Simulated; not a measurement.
# Ce2Cu4Si4, r2SCAN: a self-consistent calculation at fixed positions

Program: an electronic-structure code (development build), plane waves with its own PAW datasets. The cell is strained, with displaced atoms. It was generated, and needn't be a real material.

## Input

Lengths are in Å, energies in eV and positions fractional. Keys for the starting density, mixing and convergence are left out.

```yaml
crystal:
  lattice:
    - [-2.046945, 6.06888, 4.881786]
    - [4.073109, -0.004108, -0.003491]
    - [2.038728, 1.969145, -4.818516]
  atoms:
    - { symbol: Ce, position: [0.004606, 0.988368, 0.01216] }
    - { symbol: Ce, position: [0.498457, 0.010908, 0.498577] }
    - { symbol: Cu, position: [0.377635, 0.271865, 0.886532] }
    - { symbol: Cu, position: [0.873945, 0.251648, 0.387709] }
    - { symbol: Cu, position: [0.116923, 0.73106, 0.632744] }
    - { symbol: Cu, position: [0.620071, 0.759434, 0.118504] }
    - { symbol: Si, position: [0.197306, 0.389938, 0.428053] }
    - { symbol: Si, position: [0.693681, 0.379678, 0.939804] }
    - { symbol: Si, position: [0.320858, 0.613667, 0.072629] }
    - { symbol: Si, position: [0.809793, 0.610309, 0.587207] }
kpoints:
  mp_grid: { grid: [3, 5, 4], shift: [0.5, 0.0, 0.5] }
magnetization:
  spin_polarized: false
scf:
  occupations: { method: fermi_dirac, width: 0.0396 }
  lower_state_search: "off"
hamiltonian:
  pseudopotentials: { kind: paw }
  xc: r2scan
basis:
  ecutwfc: 500
```

## Result

- Free energy: -42266.2220 eV per cell, -4226.6222 eV per atom (its zero depends on the PAW datasets)
- Energy extrapolated to zero smearing: -42266.2051 eV per cell
- Valence electrons: 116
- k-points at the start of the run: 30
- Spin: not polarised

Electrons near each atom are the smooth valence density's integral over a sphere (radii in Å: Ce 1.40, Cu 1.40, Si 1.40). The spheres may overlap, only waves up to 11 Å⁻¹ are summed, and the values aren't ionic charges.

| Atom | Electrons |
|---|---|
| Ce 1 | 9.36 |
| Ce 2 | 9.36 |
| Cu 3 | 18.93 |
| Cu 4 | 18.83 |
| Cu 5 | 18.85 |
| Cu 6 | 18.91 |
| Si 7 | 3.63 |
| Si 8 | 3.70 |
| Si 9 | 3.81 |
| Si 10 | 3.69 |

Long-wave Fourier components of the smooth valence density, as its integral over the cell times exp(-iG·r), in electrons:

| h k l | d, Å | Re | Im |
|---|---|---|---|
| 1 0 0 | 7.463 | -0.34 | 0.23 |
| 0 0 1 | 4.989 | 1.17 | 0.50 |
| 1 0 -1 | 4.832 | -50.9 | -3.54 |
| 1 -1 -1 | 3.756 | 11.4 | 0.63 |
| 0 1 0 | 3.751 | 3.67 | -0.02 |
| 2 0 0 | 3.732 | 10.1 | 0.23 |
| 1 0 1 | 3.690 | 3.25 | -0.05 |
| 1 -1 0 | 3.568 | -0.71 | 1.93 |
| 0 1 1 | 3.564 | -0.63 | -1.76 |
| 2 0 -1 | 3.505 | -0.50 | -1.87 |
| 2 -1 -1 | 3.179 | 0.04 | -2.25 |
| 1 1 0 | 3.170 | -0.41 | 3.93 |
| 2 -1 0 | 2.864 | -45.1 | -3.82 |
| 1 1 1 | 2.858 | -44.7 | 1.90 |

This state isn't known to be the ground state.
